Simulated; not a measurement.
# Ag2S, r2SCAN: a self-consistent calculation at fixed positions

Program: an electronic-structure code (development build), plane waves with its own PAW datasets. The cell is a known structure type with other elements put in, at an estimated volume. It was generated, and needn't be a real material.

## Input

Lengths are in Å, energies in eV and positions fractional. Keys for the starting density, mixing and convergence are left out.

```yaml
crystal:
  lattice:
    - [0.0, 3.475516, 3.475516]
    - [3.475516, 0.0, 3.475516]
    - [3.475516, 3.475516, 0.0]
  atoms:
    - { symbol: Ag, position: [0.25, 0.25, 0.25] }
    - { symbol: Ag, position: [0.75, 0.75, 0.75] }
    - { symbol: S, position: [0.0, 0.0, 0.0] }
kpoints:
  mp_grid: { grid: [5, 5, 5], shift: [0.0, 0.0, 0.0] }
magnetization:
  spin_polarized: false
scf:
  occupations: { method: fermi_dirac }
  lower_state_search: "off"
hamiltonian:
  pseudopotentials: { kind: paw }
  xc: r2scan
basis:
  ecutwfc: 500
```

## Result

- Free energy: -16112.7738 eV per cell, -5370.9246 eV per atom (its zero depends on the PAW datasets)
- Energy extrapolated to zero smearing: -16112.7701 eV per cell
- Valence electrons: 44
- k-points at the start of the run: 10
- Spin: not polarised

Electrons near each atom are the smooth valence density's integral over a sphere (radii in Å: Ag 1.40, S 1.32). The spheres may overlap, only waves up to 11 Å⁻¹ are summed, and the values aren't ionic charges.

| Atom | Electrons |
|---|---|
| Ag 1 | 17.76 |
| Ag 2 | 17.76 |
| S 3 | 5.06 |

Long-wave Fourier components of the smooth valence density, as its integral over the cell times exp(-iG·r), in electrons:

| h k l | d, Å | Re | Im |
|---|---|---|---|
| 1 1 1 | 4.013 | 3.84 | 0.00 |
| 0 1 0 | 4.013 | 3.84 | 0.00 |
| 1 0 0 | 4.013 | 3.84 | 0.00 |
| 0 0 1 | 4.013 | 3.84 | 0.00 |
| 0 1 1 | 3.475 | -24.5 | 0.00 |
| 1 0 1 | 3.475 | -24.5 | 0.00 |
| 1 1 0 | 3.475 | -24.5 | 0.00 |
| 1 1 2 | 2.458 | 23.1 | 0.00 |
| 1 2 1 | 2.458 | 23.1 | 0.00 |
| 1 -1 0 | 2.458 | 23.1 | 0.00 |
| 2 1 1 | 2.458 | 23.1 | 0.00 |
| 0 1 -1 | 2.458 | 23.1 | 0.00 |
| 1 0 -1 | 2.458 | 23.1 | 0.00 |
| 0 2 1 | 2.096 | 0.89 | 0.00 |

This state isn't known to be the ground state.
